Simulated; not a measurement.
# Bi4Cl4S4, a composed functional: a self-consistent calculation at fixed positions

Program: an electronic-structure code (development build), plane waves with its own PAW datasets. The cell is a slab in vacuum. It was generated, and needn't be a real material.

## Input

Lengths are in Å, energies in eV and positions fractional. Keys for the starting density, mixing and convergence are left out.

```yaml
crystal:
  lattice:
    - [4.050062, 0.0, 0.0]
    - [-0.037791, 10.004678, 0.0]
    - [0.0, 0.0, 24.12309738]
  atoms:
    - { symbol: Bi, position: [0.264969, 0.860132, 0.49045597] }
    - { symbol: Bi, position: [0.758299, 0.142711, 0.39241121] }
    - { symbol: Bi, position: [0.234781, 0.628082, 0.64764061] }
    - { symbol: Bi, position: [0.8312, 0.338706, 0.55345561] }
    - { symbol: Cl, position: [0.211757, 0.214037, 0.59800217] }
    - { symbol: Cl, position: [0.700553, 0.810486, 0.59688623] }
    - { symbol: Cl, position: [0.218087, 0.288311, 0.43986249] }
    - { symbol: Cl, position: [0.723704, 0.717205, 0.43537978] }
    - { symbol: S, position: [0.277206, 0.957485, 0.36033104] }
    - { symbol: S, position: [0.727717, 0.024469, 0.51881747] }
    - { symbol: S, position: [0.219472, 0.555352, 0.52767017] }
    - { symbol: S, position: [0.727329, 0.471331, 0.3523594] }
kpoints:
  mp_grid: { grid: [5, 2, 1], shift: [0.0, 0.0, 0.0] }
magnetization:
  spin_polarized: false
scf:
  occupations: { method: gaussian, width: 0.2896 }
  lower_state_search: "off"
hamiltonian:
  pseudopotentials: { kind: paw }
  xc: { exchange: r2scan, correlation: pbesol }
efield:
  axis: 3
  dipole_correction: true
basis:
  ecutwfc: 500
```

## Result

- Free energy: -57683.0409 eV per cell, -4806.9201 eV per atom (its zero depends on the PAW datasets)
- Energy extrapolated to zero smearing: -57682.8503 eV per cell
- Valence electrons: 112
- k-points at the start of the run: 6
- Spin: not polarised

Electrons near each atom are the smooth valence density's integral over a sphere (radii in Å: Bi 1.40, Cl 1.28, S 1.32). The spheres may overlap, only waves up to 11 Å⁻¹ are summed, and the values aren't ionic charges.

| Atom | Electrons |
|---|---|
| Bi 1 | 12.51 |
| Bi 2 | 12.49 |
| Bi 3 | 12.53 |
| Bi 4 | 12.67 |
| Cl 5 | 6.37 |
| Cl 6 | 6.17 |
| Cl 7 | 6.24 |
| Cl 8 | 6.19 |
| S 9 | 5.08 |
| S 10 | 5.28 |
| S 11 | 5.09 |
| S 12 | 4.78 |

Long-wave Fourier components of the smooth valence density, as the integral over the cell of the density times exp(-iG·r), in electrons:

| h k l | d, Å | Re | Im |
|---|---|---|---|
| 0 0 1 | 24.123 | -92.4 | 1.57 |
| 0 0 2 | 12.062 | 46.7 | -2.27 |
| 0 1 0 | 10.005 | 1.67 | -0.48 |
| 0 1 1 | 9.241 | -13.3 | -10.9 |
| 0 1 -1 | 9.241 | 5.74 | 14.1 |
| 0 0 3 | 8.041 | -3.32 | 2.29 |
| 0 1 2 | 7.700 | 17.8 | 14.3 |
| 0 1 -2 | 7.700 | -2.89 | -20.0 |
| 0 1 3 | 6.268 | -9.09 | -12.1 |
| 0 1 -3 | 6.268 | -6.82 | 12.7 |
| 0 0 4 | 6.031 | -16.6 | -2.71 |
| 0 1 4 | 5.165 | -7.79 | 10.6 |
| 0 1 -4 | 5.165 | 15.4 | 3.84 |
| 0 2 0 | 5.002 | -12.8 | 0.17 |

This state isn't known to be the ground state.
